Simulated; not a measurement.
# O8Yb2Fe2P2, a composed functional: a self-consistent calculation at fixed positions

Program: an electronic-structure code (development build), plane waves with its own PAW datasets. The cell is a crystal's, with a point defect. It was generated, and needn't be a real material.

## Input

Lengths are in Å, energies in eV and positions fractional. Keys for the starting density, mixing and convergence are left out.

```yaml
crystal:
  lattice:
    - [2.85065, 4.425021, -0.027199]
    - [2.887739, -4.449831, 0.041632]
    - [-0.016092, 0.051339, -6.468982]
  atoms:
    - { symbol: O, position: [0.709245, 0.766007, 0.745639] }
    - { symbol: O, position: [0.308508, 0.230196, 0.249422] }
    - { symbol: O, position: [0.767733, 0.685718, 0.250797] }
    - { symbol: O, position: [0.238159, 0.308627, 0.746766] }
    - { symbol: Yb, position: [0.677097, 0.325604, 0.751468] }
    - { symbol: Fe, position: [0.317802, 0.683785, 0.249686] }
    - { symbol: Fe, position: [0.002074, 0.990648, 0.00771] }
    - { symbol: Yb, position: [0.009785, 0.018981, 0.504633] }
    - { symbol: P, position: [0.352744, 0.651068, 0.745098] }
    - { symbol: P, position: [0.640004, 0.336226, 0.260613] }
    - { symbol: O, position: [0.243616, 0.742585, 0.960935] }
    - { symbol: O, position: [0.744486, 0.241999, 0.454926] }
    - { symbol: O, position: [0.75522, 0.251568, 0.039493] }
    - { symbol: O, position: [0.257818, 0.756833, 0.552139] }
kpoints:
  mp_grid: { grid: [4, 4, 3], shift: [0.0, 0.0, 0.5] }
magnetization:
  spin_polarized: false
scf:
  occupations: { method: fermi_dirac, width: 0.0803 }
  lower_state_search: "off"
hamiltonian:
  pseudopotentials: { kind: paw }
  xc: { exchange: { b88: 0.33, rpbe: 0.67 }, correlation: lyp }
basis:
  ecutwfc: 420
```

## Result

- Free energy: -42659.3786 eV per cell, -3047.0985 eV per atom (its zero depends on the PAW datasets)
- Energy extrapolated to zero smearing: -42659.1997 eV per cell
- Valence electrons: 138
- k-points at the start of the run: 26
- Spin: not polarised

Electrons near each atom are the smooth valence density's integral over a sphere (radii in Å: O 0.95, Yb 1.40, Fe 1.40, P 1.39). The spheres may overlap, only waves up to 11 Å⁻¹ are summed, and the values aren't ionic charges.

| Atom | Electrons |
|---|---|
| O 1 | 5.80 |
| O 2 | 5.85 |
| O 3 | 5.75 |
| O 4 | 5.86 |
| Yb 5 | 22.64 |
| Fe 6 | 15.54 |
| Fe 7 | 15.32 |
| Yb 8 | 22.43 |
| P 9 | 8.01 |
| P 10 | 8.15 |
| O 11 | 5.80 |
| O 12 | 6.02 |
| O 13 | 5.86 |
| O 14 | 5.92 |

Long-wave Fourier components of the smooth valence density, as its integral over the cell times exp(-iG·r), in electrons:

| h k l | d, Å | Re | Im |
|---|---|---|---|
| 0 0 1 | 6.468 | -7.14 | 6.99 |
| 0 1 0 | 4.837 | 13.0 | -7.10 |
| 1 0 0 | 4.800 | 13.2 | 4.24 |
| 1 -1 0 | 4.437 | 8.41 | -6.22 |
| 0 1 -1 | 3.897 | -24.8 | 6.50 |
| 1 0 1 | 3.863 | -23.8 | -1.68 |
| 0 1 1 | 3.850 | 12.0 | -0.69 |
| 1 0 -1 | 3.847 | 13.9 | 3.52 |
| 1 -1 1 | 3.686 | 5.15 | -4.25 |
| 1 -1 -1 | 3.632 | -17.5 | 0.14 |
| 0 0 2 | 3.234 | -6.35 | -2.56 |
| 1 1 0 | 2.869 | 57.5 | -2.07 |
| 0 1 -2 | 2.704 | 40.0 | 4.55 |
| 1 0 2 | 2.688 | 39.3 | -6.77 |

This state isn't known to be the ground state.
